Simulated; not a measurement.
# Y2F2O, HSE06: a self-consistent calculation at fixed positions

Program: an electronic-structure code (development build), plane waves with its own PAW datasets. The cell is a crystal's, with a point defect. It was generated, and needn't be a real material.

## Input

Lengths are in Å, energies in eV and positions fractional. Keys for the starting density, mixing and convergence are left out.

```yaml
crystal:
  lattice:
    - [3.878245, 0.020567, 0.005446]
    - [-1.921312, 3.376903, -0.004594]
    - [-1.924155, 1.115195, 6.461497]
  atoms:
    - { symbol: "Y", position: [0.220606, 0.746765, 0.725223] }
    - { symbol: "Y", position: [0.707984, 0.23739, 0.23107] }
    - { symbol: F, position: [0.33415, 0.582902, 0.100816] }
    - { symbol: F, position: [0.647581, 0.354805, 0.874846] }
    - { symbol: O, position: [0.131491, 0.869235, 0.389056] }
kpoints:
  mp_grid: { grid: [3, 3, 2], shift: [0, 0, 0] }
magnetization:
  spin_polarized: false
scf:
  occupations: { method: fermi_dirac }
hamiltonian:
  pseudopotentials: { kind: paw }
  xc: hse06
basis:
  ecutwfc: 420
```

## Result

The hybrid ran on the mesh above. Its free energy and density were then corrected to a 5×5×3 mesh, by adding the change that a PBE run showed between the two meshes.

- Free energy: -9893.8224 eV per cell, -1978.7645 eV per atom (its zero depends on the PAW datasets)
- Valence electrons: 42
- k-points at the start of the run: 10
- Spin: not polarised

Electrons near each atom are the smooth valence density's integral over a sphere (radii in Å: Y 1.40, F 0.96, O 0.95). The spheres may overlap, only waves up to 11 Å⁻¹ are summed, and the values aren't ionic charges.

| Atom | Electrons |
|---|---|
| Y 1 | 8.82 |
| Y 2 | 8.70 |
| F 3 | 6.79 |
| F 4 | 6.79 |
| O 5 | 5.68 |

Long-wave Fourier components of the smooth valence density, as its integral over the cell times exp(-iG·r), in electrons:

| h k l | d, Å | Re | Im |
|---|---|---|---|
| 0 0 1 | 6.465 | 5.16 | -2.75 |
| 0 1 0 | 3.337 | -4.68 | 1.76 |
| 1 0 0 | 3.332 | -3.31 | -3.94 |
| 1 -1 -1 | 3.300 | -4.46 | 5.14 |
| 0 0 2 | 3.232 | -8.40 | 1.83 |
| 0 1 1 | 3.196 | -12.8 | -7.07 |
| 1 0 -1 | 3.191 | -9.87 | 3.56 |
| 1 -1 0 | 3.170 | -12.7 | -6.22 |
| 0 1 -1 | 2.778 | -5.45 | -2.73 |
| 1 0 1 | 2.776 | -5.62 | 2.67 |
| 1 -1 -2 | 2.752 | -5.16 | 1.61 |
| 0 1 2 | 2.550 | 2.49 | 4.98 |
| 1 0 -2 | 2.546 | 5.40 | -3.86 |
| 1 -1 1 | 2.539 | 3.00 | 2.87 |

This state isn't known to be the ground state.
